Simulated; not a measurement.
# Se2Cu3Cl2O6, PBE: a self-consistent calculation at fixed positions

Program: an electronic-structure code (development build), plane waves with its own PAW datasets. The cell is a slab in vacuum. It was generated, and needn't be a real material.

## Input

Lengths are in Å, energies in eV and positions fractional. Keys for the starting density, mixing and convergence are left out.

```yaml
crystal:
  lattice:
    - [5.467375, 0.0, 0.0]
    - [2.151979, 7.269041, 0.0]
    - [0.0, 0.0, 13.393624]
  atoms:
    - { symbol: Se, position: [0.945792, 0.784292, 0.127887] }
    - { symbol: Se, position: [0.355673, 0.381362, 0.272724] }
    - { symbol: Cu, position: [0.115181, 0.065359, 0.186687] }
    - { symbol: Cu, position: [0.709035, 0.955822, 0.342075] }
    - { symbol: Cu, position: [0.638501, 0.164448, 0.025995] }
    - { symbol: Cl, position: [0.544604, 0.739281, 0.304145] }
    - { symbol: Cl, position: [0.807347, 0.416977, 0.07538] }
    - { symbol: O, position: [0.170711, 0.919955, 0.083328] }
    - { symbol: O, position: [0.41272, 0.201287, 0.154424] }
    - { symbol: O, position: [0.124965, 0.24279, 0.287613] }
    - { symbol: O, position: [0.918475, 0.927299, 0.234896] }
    - { symbol: O, position: [0.579511, 0.251317, 0.318612] }
    - { symbol: O, position: [0.660132, 0.907766, 0.059073] }
kpoints:
  mp_grid: { grid: [4, 3, 1], shift: [0.5, 0.0, 0.0] }
magnetization:
  spin_polarized: false
scf:
  occupations: { method: fermi_dirac }
  lower_state_search: "off"
hamiltonian:
  pseudopotentials: { kind: paw }
  xc: pbe
basis:
  ecutwfc: 420
```

## Result

- Free energy: -36364.5947 eV per cell, -2797.2765 eV per atom (its zero depends on the PAW datasets)
- Energy extrapolated to zero smearing: -36364.4997 eV per cell
- Valence electrons: 139
- k-points at the start of the run: 6
- Spin: not polarised

Electrons near each atom are the smooth valence density's integral over a sphere (radii in Å: Se 1.40, Cu 1.40, Cl 1.28, O 0.95). The spheres may overlap, only waves up to 11 Å⁻¹ are summed, and the values aren't ionic charges.

| Atom | Electrons |
|---|---|
| Se 1 | 15.69 |
| Se 2 | 16.70 |
| Cu 3 | 19.49 |
| Cu 4 | 18.72 |
| Cu 5 | 18.24 |
| Cl 6 | 6.22 |
| Cl 7 | 6.13 |
| O 8 | 5.61 |
| O 9 | 5.46 |
| O 10 | 5.58 |
| O 11 | 5.79 |
| O 12 | 6.04 |
| O 13 | 5.56 |

Long-wave Fourier components of the smooth valence density, as its integral over the cell times exp(-iG·r), in electrons:

| h k l | d, Å | Re | Im |
|---|---|---|---|
| 0 0 1 | 13.394 | 38.6 | -99.0 |
| 0 1 0 | 7.269 | 46.1 | -18.6 |
| 0 0 2 | 6.697 | -27.6 | -21.8 |
| 0 1 1 | 6.389 | 4.69 | -38.3 |
| 0 1 -1 | 6.389 | 25.4 | 22.7 |
| 1 0 0 | 5.242 | -2.80 | 17.4 |
| 1 1 0 | 4.974 | -1.49 | 38.4 |
| 0 1 2 | 4.925 | 0.20 | -7.60 |
| 0 1 -2 | 4.925 | -4.82 | 13.3 |
| 1 0 1 | 4.882 | 8.61 | 3.17 |
| 1 0 -1 | 4.882 | 7.86 | 10.3 |
| 1 1 1 | 4.663 | 32.4 | 10.6 |
| 1 1 -1 | 4.663 | -12.4 | 3.28 |
| 0 0 3 | 4.465 | 20.9 | -4.50 |

This state isn't known to be the ground state.
